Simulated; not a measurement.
# P2Ni2Y, a composed functional: a self-consistent calculation at fixed positions

Program: an electronic-structure code (development build), plane waves with its own PAW datasets. The cell matches entry 1538586 of the Crystallography Open Database, at 1.032 times its volume per atom.

## Input

Lengths are in Å, energies in eV and positions fractional. Keys for the starting density, mixing and convergence are left out.

```yaml
crystal:
  lattice:
    - [0.0, 3.899078, 0.0]
    - [3.899078, 0.0, 0.0]
    - [1.949539, 1.949539, -4.714459]
  atoms:
    - { symbol: P, position: [0.375, 0.375, 0.25] }
    - { symbol: P, position: [0.625, 0.625, 0.75] }
    - { symbol: Ni, position: [0.75, 0.25, 0.5], spin: 2.0 }
    - { symbol: Ni, position: [0.25, 0.75, 0.5], spin: 2.0 }
    - { symbol: "Y", position: [0.0, 0.0, 0.0] }
kpoints:
  mp_grid: { grid: [5, 5, 4], shift: [0, 0, 0] }
magnetization:
  spin_polarized: true
scf:
  occupations: { method: fermi_dirac }
hamiltonian:
  pseudopotentials: { kind: paw }
  xc:
    exchange: pbe
    correlation: pbe
    exx: { coeff: 0.446, omega: 0.226 }
basis:
  ecutwfc: 420
```

## Result

- Free energy: -17044.3545 eV per cell, -3408.8709 eV per atom (its zero depends on the PAW datasets)
- Energy extrapolated to zero smearing: -17044.3375 eV per cell
- Valence electrons: 57
- k-points at the start of the run: 33
- Spin: collinear, with every site's spin moment under 0.01 μB

Electrons near each atom are the smooth valence density's integral over a sphere (radii in Å: P 1.39, Ni 1.38, Y 1.40). The spheres may overlap, only waves up to 11 Å⁻¹ are summed, and the values aren't ionic charges.

| Atom | Electrons |
|---|---|
| P 1 | 4.93 |
| P 2 | 4.93 |
| Ni 3 | 18.26 |
| Ni 4 | 18.26 |
| Y 5 | 8.83 |

Long-wave Fourier components of the smooth valence density, as its integral over the cell times exp(-iG·r), in electrons:

| h k l | d, Å | Re | Im |
|---|---|---|---|
| 0 0 1 | 4.715 | -24.3 | 0.00 |
| 0 1 0 | 3.603 | 2.84 | 0.00 |
| 0 1 1 | 3.603 | 2.84 | 0.00 |
| 1 0 0 | 3.603 | 2.84 | 0.00 |
| 1 0 1 | 3.603 | 2.84 | 0.00 |
| 1 1 1 | 2.757 | -18.9 | 0.00 |
| 1 -1 0 | 2.757 | -18.9 | 0.00 |
| 0 1 2 | 2.447 | 5.33 | 0.00 |
| 0 1 -1 | 2.447 | 5.33 | 0.00 |
| 1 0 2 | 2.447 | 5.33 | 0.00 |
| 1 0 -1 | 2.447 | 5.33 | 0.00 |
| 1 1 0 | 2.380 | 27.9 | 0.00 |
| 1 1 2 | 2.380 | 27.9 | 0.00 |
| 1 -1 1 | 2.380 | 27.9 | 0.00 |

This state isn't known to be the ground state.
